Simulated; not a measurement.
# BrSeNa2Cu2, a composed functional: a self-consistent calculation at fixed positions

Program: an electronic-structure code (development build), plane waves with its own PAW datasets. The cell is a crystal's, with a point defect. It was generated, and needn't be a real material.

## Input

Lengths are in Å, energies in eV and positions fractional. Keys for the starting density, mixing and convergence are left out.

```yaml
crystal:
  lattice:
    - [4.145407, -0.010966, 0.016649]
    - [-0.010966, 4.07089, -0.004927]
    - [0.027694, -0.008196, 6.832]
  atoms:
    - { symbol: Br, position: [0.306718, 0.247579, 0.703816], spin: 0.0 }
    - { symbol: Se, position: [0.775698, 0.711992, 0.320463], spin: 0.0 }
    - { symbol: Na, position: [0.201143, 0.264949, 0.131637], spin: 0.0 }
    - { symbol: Na, position: [0.734099, 0.80283, 0.815783], spin: 0.0 }
    - { symbol: Cu, position: [0.731676, 0.230993, 0.507747], spin: 1.0 }
    - { symbol: Cu, position: [0.224111, 0.767563, 0.48884], spin: 1.0 }
kpoints:
  mp_grid: { grid: [3, 3, 2], shift: [0, 0, 0] }
magnetization:
  spin_polarized: true
scf:
  occupations: { method: fermi_dirac }
hamiltonian:
  pseudopotentials: { kind: paw }
  xc:
    exchange: pbe
    correlation: pbe
    exx: { coeff: 0.254, omega: 0.303 }
basis:
  ecutwfc: 420
```

## Result

The hybrid ran on the mesh above. Its free energy and density were then corrected to a 4×5×3 mesh, by adding the change that a PBE run showed between the two meshes.

- Free energy: -24478.5017 eV per cell, -4079.7503 eV per atom (its zero depends on the PAW datasets)
- Valence electrons: 79
- k-points at the start of the run: 10
- Spin: collinear, with every site's spin moment under 0.01 μB

Electrons near each atom are the smooth valence density's integral over a sphere (radii in Å: Br 1.40, Se 1.40, Na 1.40, Cu 1.40). The spheres may overlap, only waves up to 11 Å⁻¹ are summed, and the values aren't ionic charges.

| Atom | Electrons |
|---|---|
| Br 1 | 6.35 |
| Se 2 | 15.30 |
| Na 3 | 8.27 |
| Na 4 | 8.37 |
| Cu 5 | 18.84 |
| Cu 6 | 18.75 |

Long-wave Fourier components of the smooth valence density, as its integral over the cell times exp(-iG·r), in electrons:

| h k l | d, Å | Re | Im |
|---|---|---|---|
| 0 0 1 | 6.832 | -34.9 | -6.62 |
| 1 0 0 | 4.145 | 2.86 | 9.15 |
| 0 1 0 | 4.071 | 2.48 | 7.85 |
| 1 0 1 | 3.557 | 0.77 | -11.5 |
| 1 0 -1 | 3.531 | -0.82 | -0.50 |
| 0 1 -1 | 3.501 | -6.48 | -11.2 |
| 0 1 1 | 3.493 | 2.66 | -0.83 |
| 0 0 2 | 3.416 | 14.8 | 6.03 |
| 1 -1 0 | 2.912 | -4.01 | -3.72 |
| 1 1 0 | 2.897 | 2.49 | 4.32 |
| 1 -1 1 | 2.686 | 25.3 | 3.21 |
| 1 -1 -1 | 2.672 | 32.4 | 13.4 |
| 1 1 1 | 2.671 | -32.9 | 1.47 |
| 1 1 -1 | 2.663 | -25.1 | -9.76 |

This state isn't known to be the ground state.
